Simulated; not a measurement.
# Cl2B2N2H10, r2SCAN: a self-consistent calculation at fixed positions

Program: an electronic-structure code (development build), plane waves with its own PAW datasets. The cell is a slab in vacuum. It was generated, and needn't be a real material.

## Input

Lengths are in Å, energies in eV and positions fractional. Keys for the starting density, mixing and convergence are left out.

```yaml
crystal:
  lattice:
    - [8.149272, 0.0, 0.0]
    - [0.129735, -4.402638, 0.0]
    - [0.0, 0.0, 20.05240916]
  atoms:
    - { symbol: Cl, position: [0.143289, 0.348671, 0.42388922] }
    - { symbol: Cl, position: [0.644712, 0.724106, 0.57611078] }
    - { symbol: B, position: [0.96842, 0.196841, 0.4664871] }
    - { symbol: B, position: [0.457147, 0.911392, 0.53487118] }
    - { symbol: "N", position: [0.038482, 0.962427, 0.52537053] }
    - { symbol: "N", position: [0.555185, 0.158137, 0.47012968] }
    - { symbol: H, position: [0.914408, 0.344665, 0.48929852] }
    - { symbol: H, position: [0.410721, 0.735452, 0.50500935] }
    - { symbol: H, position: [0.908978, 0.04438, 0.43069516] }
    - { symbol: H, position: [0.387027, 0.054021, 0.56977109] }
    - { symbol: H, position: [0.954149, 0.874593, 0.5447296] }
    - { symbol: H, position: [0.444377, 0.227896, 0.45076818] }
    - { symbol: H, position: [0.114663, 0.810352, 0.50348352] }
    - { symbol: H, position: [0.61366, 0.288386, 0.49470734] }
    - { symbol: H, position: [0.117423, 0.072263, 0.55690875] }
    - { symbol: H, position: [0.618783, 0.024329, 0.44051312] }
kpoints:
  mp_grid: { grid: [3, 4, 1], shift: [0.0, 0.5, 0.0] }
magnetization:
  spin_polarized: false
scf:
  occupations: { method: fermi_dirac }
  lower_state_search: "off"
hamiltonian:
  pseudopotentials: { kind: paw }
  xc: r2scan
efield:
  axis: 3
  dipole_correction: true
  amplitude: -0.127
basis:
  ecutwfc: 500
```

## Result

- Free energy: -3413.0019 eV per cell, -213.3126 eV per atom (its zero depends on the PAW datasets)
- Energy extrapolated to zero smearing: -3413.0019 eV per cell
- Valence electrons: 40
- k-points at the start of the run: 6
- Spin: not polarised

Electrons near each atom are the smooth valence density's integral over a sphere (radii in Å: Cl 1.28, B 1.15, N 1.02, H 0.66). The spheres may overlap, only waves up to 11 Å⁻¹ are summed, and the values aren't ionic charges.

| Atom | Electrons |
|---|---|
| Cl 1 | 6.38 |
| Cl 2 | 6.31 |
| B 3 | 4.09 |
| B 4 | 3.50 |
| N 5 | 5.72 |
| N 6 | 5.65 |
| H 7 | 1.10 |
| H 8 | 0.93 |
| H 9 | 0.89 |
| H 10 | 0.89 |
| H 11 | 1.24 |
| H 12 | 0.93 |
| H 13 | 0.98 |
| H 14 | 1.19 |
| H 15 | 0.93 |
| H 16 | 1.03 |

Long-wave Fourier components of the smooth valence density, as its integral over the cell times exp(-iG·r), in electrons:

| h k l | d, Å | Re | Im |
|---|---|---|---|
| 0 0 1 | 20.052 | -37.2 | -0.19 |
| 0 0 2 | 10.026 | 29.6 | 0.37 |
| 1 0 0 | 8.146 | 0.34 | 0.22 |
| 1 0 1 | 7.547 | -3.48 | -3.26 |
| 1 0 -1 | 7.547 | 2.75 | 2.85 |
| 0 0 3 | 6.684 | -19.6 | -0.52 |
| 1 0 2 | 6.322 | 5.45 | 5.07 |
| 1 0 -2 | 6.322 | -4.59 | -4.72 |
| 1 0 3 | 5.167 | -5.54 | -4.98 |
| 1 0 -3 | 5.167 | 4.54 | 4.70 |
| 0 0 4 | 5.013 | 9.71 | 0.61 |
| 0 1 0 | 4.403 | 8.09 | -3.59 |
| 0 1 1 | 4.300 | -14.1 | 5.04 |
| 0 1 -1 | 4.300 | -2.01 | 1.96 |

This state isn't known to be the ground state.
